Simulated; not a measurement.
# In5AgSe8, r2SCAN: a self-consistent calculation at fixed positions

Program: an electronic-structure code (development build), plane waves with its own PAW datasets. The cell is strained, with displaced atoms. It was generated, and needn't be a real material.

## Input

Lengths are in Å, energies in eV and positions fractional. Keys for the starting density, mixing and convergence are left out.

```yaml
crystal:
  lattice:
    - [5.73346, 0.06015, 0.042272]
    - [0.06015, 5.776691, 0.046059]
    - [0.084804, 0.0924, 11.487244]
  atoms:
    - { symbol: In, position: [0.970984, 0.459805, 0.236875] }
    - { symbol: In, position: [0.490759, 0.990025, 0.743347] }
    - { symbol: In, position: [0.024847, 0.496162, 0.730776] }
    - { symbol: In, position: [0.467313, 0.998425, 0.249459] }
    - { symbol: Ag, position: [0.984087, 0.997222, 0.487063] }
    - { symbol: In, position: [0.477348, 0.505999, 0.008413] }
    - { symbol: Se, position: [0.198765, 0.24437, 0.092321] }
    - { symbol: Se, position: [0.208515, 0.74171, 0.867733] }
    - { symbol: Se, position: [0.780691, 0.796104, 0.126985] }
    - { symbol: Se, position: [0.869253, 0.237974, 0.897931] }
    - { symbol: Se, position: [0.710159, 0.727779, 0.602266] }
    - { symbol: Se, position: [0.764592, 0.26973, 0.405664] }
    - { symbol: Se, position: [0.226237, 0.288699, 0.592089] }
    - { symbol: Se, position: [0.246107, 0.763566, 0.371702] }
kpoints:
  mp_grid: { grid: [3, 3, 2], shift: [0.0, 0.5, 0.0] }
magnetization:
  spin_polarized: false
scf:
  occupations: { method: fermi_dirac, width: 0.012 }
  lower_state_search: "off"
hamiltonian:
  pseudopotentials: { kind: paw }
  xc: r2scan
basis:
  ecutwfc: 500
```

## Result

- Free energy: -79492.1067 eV per cell, -5678.0076 eV per atom (its zero depends on the PAW datasets)
- Energy extrapolated to zero smearing: -79492.1067 eV per cell
- Valence electrons: 212
- k-points at the start of the run: 10
- Spin: not polarised

Electrons near each atom are the smooth valence density's integral over a sphere (radii in Å: In 1.40, Ag 1.40, Se 1.40). The spheres may overlap, only waves up to 11 Å⁻¹ are summed, and the values aren't ionic charges.

| Atom | Electrons |
|---|---|
| In 1 | 11.55 |
| In 2 | 11.35 |
| In 3 | 11.74 |
| In 4 | 11.54 |
| Ag 5 | 18.50 |
| In 6 | 11.41 |
| Se 7 | 15.20 |
| Se 8 | 15.19 |
| Se 9 | 15.07 |
| Se 10 | 14.92 |
| Se 11 | 15.05 |
| Se 12 | 15.24 |
| Se 13 | 15.17 |
| Se 14 | 15.23 |

Long-wave Fourier components of the smooth valence density, as its integral over the cell times exp(-iG·r), in electrons:

| h k l | d, Å | Re | Im |
|---|---|---|---|
| 0 0 1 | 11.485 | -9.44 | -3.13 |
| 0 1 0 | 5.775 | 5.22 | -1.65 |
| 0 0 2 | 5.743 | 7.09 | -2.34 |
| 1 0 0 | 5.732 | 26.7 | -5.48 |
| 0 1 1 | 5.193 | -19.5 | -9.06 |
| 1 0 1 | 5.159 | -5.64 | -4.99 |
| 0 1 -1 | 5.127 | -16.6 | 4.96 |
| 1 0 -1 | 5.099 | -16.5 | -7.31 |
| 1 1 0 | 4.111 | -12.1 | -12.9 |
| 0 1 2 | 4.105 | 2.46 | -7.84 |
| 1 0 2 | 4.087 | 15.5 | 13.5 |
| 0 1 -2 | 4.040 | 3.58 | -21.0 |
| 1 0 -2 | 4.028 | 4.55 | -3.99 |
| 1 -1 0 | 4.027 | -9.56 | 19.5 |

This state isn't known to be the ground state.
